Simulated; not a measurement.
# In6Cr8, a composed functional: a self-consistent calculation at fixed positions

Program: an electronic-structure code (development build), plane waves with its own PAW datasets. The cell is a known structure type with other elements put in, at an estimated volume. It was generated, and needn't be a real material.

## Input

Lengths are in Å, energies in eV and positions fractional. Keys for the starting density, mixing and convergence are left out.

```yaml
crystal:
  lattice:
    - [0.0, 3.509849, 0.0]
    - [7.099304, -1.754925, 0.0]
    - [1.743452, 0.0, -9.387595]
  atoms:
    - { symbol: In, position: [0.06945, 0.1389, 0.73377] }
    - { symbol: In, position: [0.93055, 0.8611, 0.26623] }
    - { symbol: Cr, position: [0.0, 0.0, 0.0] }
    - { symbol: In, position: [0.82122, 0.64244, 0.65173] }
    - { symbol: In, position: [0.17878, 0.35756, 0.34827] }
    - { symbol: Cr, position: [0.0, 0.0, 0.5] }
    - { symbol: Cr, position: [0.4382, 0.8764, 0.72691] }
    - { symbol: Cr, position: [0.5618, 0.1236, 0.27309] }
    - { symbol: Cr, position: [0.22512, 0.45024, 0.82253] }
    - { symbol: Cr, position: [0.77488, 0.54976, 0.17747] }
    - { symbol: In, position: [0.35916, 0.71832, 0.98957] }
    - { symbol: In, position: [0.64084, 0.28168, 0.01043] }
    - { symbol: Cr, position: [0.65796, 0.31592, 0.5556] }
    - { symbol: Cr, position: [0.34204, 0.68408, 0.4444] }
kpoints:
  mp_grid: { grid: [5, 3, 2], shift: [0.5, 0.5, 0.5] }
magnetization:
  spin_polarized: false
scf:
  occupations: { method: methfessel_paxton, width: 0.0218 }
  lower_state_search: "off"
hamiltonian:
  pseudopotentials: { kind: paw }
  xc:
    exchange: { pbe: { weight: 1.0, kappa: 0.635, mu: 0.2224 } }
    correlation: lda
basis:
  ecutwfc: 420
```

## Result

- Free energy: -61106.3225 eV per cell, -4364.7373 eV per atom (its zero depends on the PAW datasets)
- Energy extrapolated to zero smearing: -61106.3224 eV per cell
- Valence electrons: 190
- k-points at the start of the run: 15
- Spin: not polarised

Electrons near each atom are the smooth valence density's integral over a sphere (radii in Å: In 1.40, Cr 1.40). The spheres may overlap, only waves up to 11 Å⁻¹ are summed, and the values aren't ionic charges.

| Atom | Electrons |
|---|---|
| In 1 | 12.03 |
| In 2 | 12.03 |
| Cr 3 | 13.37 |
| In 4 | 12.00 |
| In 5 | 12.00 |
| Cr 6 | 13.38 |
| Cr 7 | 13.46 |
| Cr 8 | 13.46 |
| Cr 9 | 13.42 |
| Cr 10 | 13.42 |
| In 11 | 11.83 |
| In 12 | 11.83 |
| Cr 13 | 13.33 |
| Cr 14 | 13.33 |

Long-wave Fourier components of the smooth valence density, as its integral over the cell times exp(-iG·r), in electrons:

| h k l | d, Å | Re | Im |
|---|---|---|---|
| 0 0 1 | 9.388 | -9.48 | 0.00 |
| 0 1 0 | 6.980 | 5.11 | 0.00 |
| 0 1 1 | 6.166 | -2.62 | 0.00 |
| 0 1 -1 | 5.168 | -0.16 | 0.00 |
| 0 0 2 | 4.694 | -1.93 | 0.00 |
| 0 1 2 | 4.273 | 6.94 | 0.00 |
| 0 1 -2 | 3.602 | -3.29 | 0.00 |
| 0 2 0 | 3.490 | 1.20 | 0.00 |
| 0 2 1 | 3.486 | 1.46 | 0.00 |
| 1 0 0 | 3.404 | 5.40 | 0.00 |
| 1 -1 0 | 3.404 | 5.39 | 0.00 |
| 1 -1 -1 | 3.247 | 13.5 | 0.00 |
| 1 0 1 | 3.247 | 13.5 | 0.00 |
| 1 0 -1 | 3.155 | -16.3 | 0.00 |

This state isn't known to be the ground state.
